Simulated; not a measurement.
# Te2Tm2, PBE: a self-consistent calculation at fixed positions

Program: an electronic-structure code (development build), plane waves with its own PAW datasets. The cell is disordered. It was generated, and needn't be a real material.

## Input

Lengths are in Å, energies in eV and positions fractional. Keys for the starting density, mixing and convergence are left out.

```yaml
crystal:
  lattice:
    - [5.573185, -0.994528, 0.238084]
    - [0.068293, 6.150114, 0.984168]
    - [0.260351, -0.431551, 4.06389]
  atoms:
    - { symbol: Te, position: [0.138886, 0.054811, 0.117894] }
    - { symbol: Te, position: [0.625475, 0.808273, 0.084267] }
    - { symbol: Tm, position: [0.093876, 0.556537, 0.896925] }
    - { symbol: Tm, position: [0.582612, 0.297165, 0.530588] }
kpoints:
  mp_grid: { grid: [3, 3, 5], shift: [0.0, 0.5, 0.5] }
magnetization:
  spin_polarized: false
scf:
  occupations: { method: fermi_dirac }
  lower_state_search: "off"
hamiltonian:
  pseudopotentials: { kind: paw }
  xc: pbe
basis:
  ecutwfc: 420
```

## Result

- Free energy: -39785.3166 eV per cell, -9946.3292 eV per atom (its zero depends on the PAW datasets)
- Energy extrapolated to zero smearing: -39784.9330 eV per cell
- Valence electrons: 78
- k-points at the start of the run: 23
- Spin: not polarised

Electrons near each atom are the smooth valence density's integral over a sphere (radii in Å: Te 1.40, Tm 1.40). The spheres may overlap, only waves up to 11 Å⁻¹ are summed, and the values aren't ionic charges.

| Atom | Electrons |
|---|---|
| Te 1 | 14.07 |
| Te 2 | 14.06 |
| Tm 3 | 20.79 |
| Tm 4 | 20.75 |

Long-wave Fourier components of the smooth valence density, as the integral over the cell of the density times exp(-iG·r), in electrons:

| h k l | d, Å | Re | Im |
|---|---|---|---|
| 0 1 0 | 6.136 | -7.13 | -4.17 |
| 1 0 0 | 5.547 | -1.60 | -1.99 |
| 1 -1 0 | 4.498 | -6.63 | -8.94 |
| 0 0 1 | 4.053 | 15.4 | 0.59 |
| 1 1 0 | 3.816 | -3.96 | 11.2 |
| 0 1 1 | 3.503 | 4.79 | 7.44 |
| 1 0 1 | 3.502 | 26.8 | -10.5 |
| 0 1 -1 | 3.272 | 0.40 | 44.1 |
| 1 -1 1 | 3.094 | 2.43 | 4.68 |
| 1 0 -1 | 3.083 | 20.7 | -19.2 |
| 0 2 0 | 3.068 | -1.00 | -1.24 |
| 1 1 1 | 2.991 | -41.2 | -11.4 |
| 1 -1 -1 | 2.934 | -1.49 | 38.7 |
| 1 -2 0 | 2.893 | 48.8 | 0.87 |

This state isn't known to be the ground state. Spin polarisation was switched off, and a magnetic state may lie much lower.
